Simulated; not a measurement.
# Yb4Mg4Pd4, a composed functional: a self-consistent calculation at fixed positions

Program: an electronic-structure code (development build), plane waves with its own PAW datasets. The cell matches entry 1536953 of the Crystallography Open Database, at 0.999 times its volume per atom.

## Input

Lengths are in Å, energies in eV and positions fractional. Keys for the starting density, mixing and convergence are left out.

```yaml
crystal:
  lattice:
    - [7.292396, 0.0, 0.0]
    - [0.0, 4.242067, 0.0]
    - [0.0, 0.0, 8.50313]
  atoms:
    - { symbol: Yb, position: [0.03129, 0.25, 0.67482] }
    - { symbol: Yb, position: [0.46871, 0.75, 0.17482] }
    - { symbol: Yb, position: [0.53129, 0.25, 0.82518] }
    - { symbol: Yb, position: [0.96871, 0.75, 0.32518] }
    - { symbol: Mg, position: [0.1393, 0.25, 0.0612] }
    - { symbol: Mg, position: [0.3607, 0.75, 0.5612] }
    - { symbol: Mg, position: [0.6393, 0.25, 0.4388] }
    - { symbol: Mg, position: [0.8607, 0.75, 0.9388] }
    - { symbol: Pd, position: [0.26713, 0.25, 0.37288] }
    - { symbol: Pd, position: [0.23287, 0.75, 0.87288] }
    - { symbol: Pd, position: [0.76713, 0.25, 0.12712] }
    - { symbol: Pd, position: [0.73287, 0.75, 0.62712] }
kpoints:
  mp_grid: { grid: [3, 4, 2], shift: [0.5, 0.0, 0.0] }
magnetization:
  spin_polarized: false
scf:
  occupations: { method: fermi_dirac, width: 0.0949 }
  lower_state_search: "off"
hamiltonian:
  pseudopotentials: { kind: paw }
  xc:
    exchange: { pbe: { weight: 1.0, kappa: 1.169, mu: 0.2548 } }
    correlation: pbe
basis:
  ecutwfc: 420
```

## Result

- Free energy: -91158.0161 eV per cell, -7596.5013 eV per atom (its zero depends on the PAW datasets)
- Energy extrapolated to zero smearing: -91157.7972 eV per cell
- Valence electrons: 208
- k-points at the start of the run: 12
- Spin: not polarised

Electrons near each atom are the smooth valence density's integral over a sphere (radii in Å: Yb 1.40, Mg 1.40, Pd 1.40). The spheres may overlap, only waves up to 11 Å⁻¹ are summed, and the values aren't ionic charges.

| Atom | Electrons |
|---|---|
| Yb 1 | 22.01 |
| Yb 2 | 22.01 |
| Yb 3 | 22.01 |
| Yb 4 | 22.01 |
| Mg 5 | 9.06 |
| Mg 6 | 9.06 |
| Mg 7 | 9.06 |
| Mg 8 | 9.06 |
| Pd 9 | 17.33 |
| Pd 10 | 17.33 |
| Pd 11 | 17.33 |
| Pd 12 | 17.33 |

Long-wave Fourier components of the smooth valence density, as its integral over the cell times exp(-iG·r), in electrons:

| h k l | d, Å | Re | Im |
|---|---|---|---|
| 1 0 1 | 5.535 | -11.8 | 0.00 |
| 1 0 -1 | 5.535 | -11.8 | 0.00 |
| 0 0 2 | 4.252 | -23.5 | 0.00 |
| 0 1 1 | 3.796 | 15.0 | 0.00 |
| 0 1 -1 | 3.796 | -15.0 | 0.00 |
| 1 0 2 | 3.673 | 25.2 | 0.00 |
| 1 0 -2 | 3.673 | -25.2 | 0.00 |
| 2 0 0 | 3.646 | 9.38 | 0.00 |
| 1 1 1 | 3.367 | 20.2 | 0.00 |
| 1 1 -1 | 3.367 | 20.2 | 0.00 |
| 1 -1 1 | 3.367 | -20.2 | 0.00 |
| 1 -1 -1 | 3.367 | -20.2 | 0.00 |
| 2 0 1 | 3.351 | 20.6 | 0.00 |
| 2 0 -1 | 3.351 | -20.6 | 0.00 |

This state isn't known to be the ground state.
